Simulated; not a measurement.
# F12K2Nd2, r2SCAN +U: a self-consistent calculation at fixed positions

Program: an electronic-structure code (development build), plane waves with its own PAW datasets. The cell is a known structure type with other elements put in, then strained and with its atoms displaced. It was generated, and needn't be a real material.

## Input

Lengths are in Å, energies in eV and positions fractional. Keys for the starting density, mixing and convergence are left out.

```yaml
crystal:
  lattice:
    - [5.23234, -0.193328, 0.114306]
    - [-0.193328, 5.217887, 0.010664]
    - [0.221772, 0.02069, 10.145189]
  atoms:
    - { symbol: F, position: [0.284815, 0.134983, 0.109375] }
    - { symbol: F, position: [0.127753, 0.723846, 0.88647] }
    - { symbol: F, position: [0.72192, 0.868438, 0.109604] }
    - { symbol: F, position: [0.86907, 0.282256, 0.890878] }
    - { symbol: F, position: [0.717437, 0.12778, 0.61182] }
    - { symbol: F, position: [0.875399, 0.713967, 0.391693] }
    - { symbol: F, position: [0.28, 0.87337, 0.610843] }
    - { symbol: F, position: [0.122874, 0.282775, 0.388237] }
    - { symbol: F, position: [0.284156, 0.707521, 0.251267] }
    - { symbol: F, position: [0.705854, 0.704208, 0.746615] }
    - { symbol: F, position: [0.720836, 0.295143, 0.246287] }
    - { symbol: F, position: [0.287621, 0.291637, 0.756046] }
    - { symbol: K, position: [0.500614, 0.500153, 0.00154] }
    - { symbol: K, position: [0.492936, 0.498829, 0.500206] }
    - { symbol: Nd, position: [0.99797, 0.996441, 0.24881] }
    - { symbol: Nd, position: [0.002209, 0.99908, 0.745002] }
kpoints:
  mp_grid: { grid: [4, 4, 2], shift: [0.5, 0.0, 0.5] }
magnetization:
  spin_polarized: false
scf:
  occupations: { method: fermi_dirac }
hamiltonian:
  pseudopotentials: { kind: paw }
  xc: r2scan
  hubbard:
    projectors: all-electron-ortho-atomic
    sites: [{ species: Nd, l: f, u_eff: 3.95 }]
basis:
  ecutwfc: 500
```

## Result

- Free energy: -27495.3756 eV per cell, -1718.4610 eV per atom (its zero depends on the PAW datasets)
- Energy extrapolated to zero smearing: -27495.1064 eV per cell
- Valence electrons: 130
- k-points at the start of the run: 16
- Spin: not polarised

Electrons near each atom are the smooth valence density's integral over a sphere (radii in Å: F 0.96, K 1.40, Nd 1.40). The spheres may overlap, only waves up to 11 Å⁻¹ are summed, and the values aren't ionic charges.

| Atom | Electrons |
|---|---|
| F 1 | 6.69 |
| F 2 | 6.63 |
| F 3 | 6.67 |
| F 4 | 6.62 |
| F 5 | 6.63 |
| F 6 | 6.68 |
| F 7 | 6.69 |
| F 8 | 6.66 |
| F 9 | 6.61 |
| F 10 | 6.66 |
| F 11 | 6.61 |
| F 12 | 6.67 |
| K 13 | 7.87 |
| K 14 | 7.86 |
| Nd 15 | 11.61 |
| Nd 16 | 11.67 |

Eigenvalues of the Hubbard occupation matrices (for one spin):

- Nd 15 4f: 0.03 0.03 0.04 0.10 0.11 0.12 0.98
- Nd 16 4f: 0.03 0.03 0.03 0.09 0.10 0.16 0.98

Long-wave Fourier components of the smooth valence density, as its integral over the cell times exp(-iG·r), in electrons:

| h k l | d, Å | Re | Im |
|---|---|---|---|
| 0 0 1 | 10.138 | -0.04 | 0.14 |
| 1 0 0 | 5.218 | 13.3 | -0.16 |
| 0 1 0 | 5.207 | 11.6 | 0.12 |
| 0 0 2 | 5.069 | -22.5 | -0.93 |
| 1 0 1 | 4.725 | -0.23 | -0.56 |
| 0 1 1 | 4.644 | -0.26 | -0.10 |
| 0 1 -1 | 4.620 | -0.06 | -1.36 |
| 1 0 -1 | 4.559 | -0.98 | 1.12 |
| 1 -1 0 | 3.830 | 23.3 | -0.42 |
| 1 0 2 | 3.718 | -19.2 | 21.0 |
| 0 1 2 | 3.644 | -18.7 | -21.6 |
| 0 1 -2 | 3.620 | -18.9 | 21.0 |
| 1 -1 1 | 3.616 | 0.88 | 0.63 |
| 1 0 -2 | 3.558 | -20.5 | -20.4 |

This state isn't known to be the ground state.
